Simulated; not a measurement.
# Pa, a composed functional: a self-consistent calculation at fixed positions

Program: an electronic-structure code (development build), plane waves with its own PAW datasets. The cell is a known structure type with other elements put in, at an estimated volume. It was generated, and needn't be a real material.

## Input

Lengths are in Å, energies in eV and positions fractional. Keys for the starting density, mixing and convergence are left out.

```yaml
crystal:
  lattice:
    - [0.0, 2.353437, 2.353437]
    - [2.353437, 0.0, 2.353437]
    - [2.353437, 2.353437, 0.0]
  atoms:
    - { symbol: Pa, position: [0.0, 0.0, 0.0] }
kpoints:
  mp_grid: { grid: [7, 7, 7], shift: [0.0, 0.0, 0.0] }
magnetization:
  spin_polarized: false
scf:
  occupations: { method: fermi_dirac }
  lower_state_search: "off"
hamiltonian:
  pseudopotentials: { kind: paw }
  xc: { exchange: r2scan, correlation: pbesol }
basis:
  ecutwfc: 500
```

## Result

- Free energy: -13673.1887 eV per cell, -13673.1887 eV per atom (its zero depends on the PAW datasets)
- Energy extrapolated to zero smearing: -13673.1492 eV per cell
- Valence electrons: 13
- k-points at the start of the run: 20
- Spin: not polarised

Electrons near each atom are the smooth valence density's integral over a sphere (radii in Å: Pa 1.40). The spheres may overlap, only waves up to 11 Å⁻¹ are summed, and the values aren't ionic charges.

| Atom | Electrons |
|---|---|
| Pa 1 | 9.91 |

Long-wave Fourier components of the smooth valence density, as its integral over the cell times exp(-iG·r), in electrons:

| h k l | d, Å | Re | Im |
|---|---|---|---|
| 0 0 1 | 2.717 | 3.77 | 0.00 |
| 0 1 0 | 2.717 | 3.77 | 0.00 |
| 1 0 0 | 2.717 | 3.77 | 0.00 |
| 1 1 1 | 2.717 | 3.77 | 0.00 |
| 0 1 1 | 2.353 | 2.64 | 0.00 |
| 1 0 1 | 2.353 | 2.64 | 0.00 |
| 1 1 0 | 2.353 | 2.64 | 0.00 |
| 0 1 -1 | 1.664 | 0.70 | 0.00 |
| 1 0 -1 | 1.664 | 0.70 | 0.00 |
| 1 1 2 | 1.664 | 0.70 | 0.00 |
| 1 -1 0 | 1.664 | 0.70 | 0.00 |
| 1 2 1 | 1.664 | 0.70 | 0.00 |
| 2 1 1 | 1.664 | 0.70 | 0.00 |
| 0 0 2 | 1.359 | -0.11 | 0.00 |

This state isn't known to be the ground state.
